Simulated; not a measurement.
# O6RuBa2Tb, PBE: a self-consistent calculation at fixed positions

Program: an electronic-structure code (development build), plane waves with its own PAW datasets. The cell is a known structure type with other elements put in, then strained and with its atoms displaced. It was generated, and needn't be a real material.

## Input

Lengths are in Å, energies in eV and positions fractional. Keys for the starting density, mixing and convergence are left out.

```yaml
crystal:
  lattice:
    - [0.138361, 4.466403, 4.420351]
    - [4.190388, 0.245146, 4.313566]
    - [4.236557, 4.405788, 0.198976]
  atoms:
    - { symbol: O, position: [0.770202, 0.235541, 0.220727] }
    - { symbol: O, position: [0.210394, 0.774921, 0.27989] }
    - { symbol: O, position: [0.248937, 0.759741, 0.752348] }
    - { symbol: O, position: [0.769999, 0.212604, 0.787282] }
    - { symbol: O, position: [0.213236, 0.219985, 0.820182] }
    - { symbol: O, position: [0.797398, 0.767816, 0.23035] }
    - { symbol: Ru, position: [0.984355, 0.991417, 0.000792] }
    - { symbol: Ba, position: [0.282398, 0.204748, 0.245686] }
    - { symbol: Ba, position: [0.764336, 0.747982, 0.772069] }
    - { symbol: Tb, position: [0.511258, 0.510392, 0.467052] }
kpoints:
  mp_grid: { grid: [4, 4, 4], shift: [0.5, 0.0, 0.5] }
magnetization:
  spin_polarized: false
scf:
  occupations: { method: fermi_dirac }
  lower_state_search: "off"
hamiltonian:
  pseudopotentials: { kind: paw }
  xc: pbe
basis:
  ecutwfc: 420
```

## Result

- Free energy: -31128.1024 eV per cell, -3112.8102 eV per atom (its zero depends on the PAW datasets)
- Energy extrapolated to zero smearing: -31127.6750 eV per cell
- Valence electrons: 91
- k-points at the start of the run: 32
- Spin: not polarised

Electrons near each atom are the smooth valence density's integral over a sphere (radii in Å: O 0.95, Ru 1.40, Ba 1.40, Tb 1.40). The spheres may overlap, only waves up to 11 Å⁻¹ are summed, and the values aren't ionic charges.

| Atom | Electrons |
|---|---|
| O 1 | 5.69 |
| O 2 | 5.64 |
| O 3 | 5.65 |
| O 4 | 5.69 |
| O 5 | 5.61 |
| O 6 | 5.78 |
| Ru 7 | 16.26 |
| Ba 8 | 7.38 |
| Ba 9 | 7.37 |
| Tb 10 | 17.11 |

Long-wave Fourier components of the smooth valence density, as its integral over the cell times exp(-iG·r), in electrons:

| h k l | d, Å | Re | Im |
|---|---|---|---|
| 1 1 1 | 5.117 | -1.97 | 0.61 |
| 1 0 0 | 4.897 | 2.37 | 2.26 |
| 0 0 1 | 4.814 | 3.17 | -3.65 |
| 0 1 0 | 4.744 | 3.73 | 2.05 |
| 1 0 1 | 4.302 | 25.9 | 5.16 |
| 1 1 0 | 4.259 | 26.4 | 0.36 |
| 0 1 1 | 4.141 | 25.4 | -2.47 |
| 2 1 1 | 3.139 | 20.5 | 2.74 |
| 1 1 2 | 3.049 | 18.6 | 2.87 |
| 1 2 1 | 2.998 | 18.8 | 2.45 |
| 1 0 -1 | 2.940 | 18.9 | -0.13 |
| 0 1 -1 | 2.925 | 19.1 | -5.61 |
| 1 -1 0 | 2.922 | 18.4 | -1.69 |
| 2 1 2 | 2.672 | -0.91 | -0.15 |

This state isn't known to be the ground state.
